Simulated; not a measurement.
# KTmS2, a composed functional: a self-consistent calculation at fixed positions

Program: an electronic-structure code (development build), plane waves with its own PAW datasets. The cell is a known structure type with other elements put in, at an estimated volume. It was generated, and needn't be a real material.

## Input

Lengths are in Å, energies in eV and positions fractional. Keys for the starting density, mixing and convergence are left out.

```yaml
crystal:
  lattice:
    - [4.009869, 0.0, 0.0]
    - [-2.004935, 3.472649, 0.0]
    - [0.0, -2.315096, 7.358766]
  atoms:
    - { symbol: K, position: [0.0, 0.0, 0.0] }
    - { symbol: Tm, position: [0.5, 0.0, 0.5] }
    - { symbol: S, position: [0.23346, 0.46692, 0.70038] }
    - { symbol: S, position: [0.76654, 0.53308, 0.29962] }
kpoints:
  mp_grid: { grid: [3, 3, 2], shift: [0, 0, 0] }
magnetization:
  spin_polarized: false
scf:
  occupations: { method: fermi_dirac }
hamiltonian:
  pseudopotentials: { kind: paw }
  xc:
    exchange: pbe
    correlation: pbe
    exx: [{ coeff: 0.17, omega: 0.635 }, { coeff: 0.06 }]
basis:
  ecutwfc: 420
```

## Result

The hybrid ran on the mesh above. Its free energy and density were then corrected to a 5×5×3 mesh, by adding the change that a PBE run showed between the two meshes.

- Free energy: -16259.1109 eV per cell, -4064.7777 eV per atom (its zero depends on the PAW datasets)
- Valence electrons: 44
- k-points at the start of the run: 8
- Spin: not polarised

Electrons near each atom are the smooth valence density's integral over a sphere (radii in Å: K 1.40, Tm 1.40, S 1.32). The spheres may overlap, only waves up to 11 Å⁻¹ are summed, and the values aren't ionic charges.

| Atom | Electrons |
|---|---|
| K 1 | 7.87 |
| Tm 2 | 20.71 |
| S 3 | 5.39 |
| S 4 | 5.39 |

Long-wave Fourier components of the smooth valence density, as its integral over the cell times exp(-iG·r), in electrons:

| h k l | d, Å | Re | Im |
|---|---|---|---|
| 0 0 1 | 7.359 | -16.5 | 0.00 |
| 0 0 2 | 3.679 | 17.3 | 0.00 |
| 0 1 -1 | 3.430 | -10.4 | 0.00 |
| 1 0 0 | 3.430 | -10.4 | 0.00 |
| 1 -1 0 | 3.430 | -10.4 | 0.00 |
| 0 1 0 | 3.313 | 15.8 | 0.00 |
| 1 0 -1 | 3.313 | 15.8 | 0.00 |
| 1 -1 1 | 3.313 | 15.8 | 0.00 |
| 0 1 -2 | 2.939 | 25.2 | 0.00 |
| 1 0 1 | 2.939 | 25.2 | 0.00 |
| 1 -1 -1 | 2.939 | 25.2 | 0.00 |
| 0 1 1 | 2.730 | -7.97 | 0.00 |
| 1 0 -2 | 2.730 | -7.97 | 0.00 |
| 1 -1 2 | 2.730 | -7.97 | 0.00 |

A later search on this cell and these settings reached a state 104 meV per atom lower, so the state above isn't the ground state.
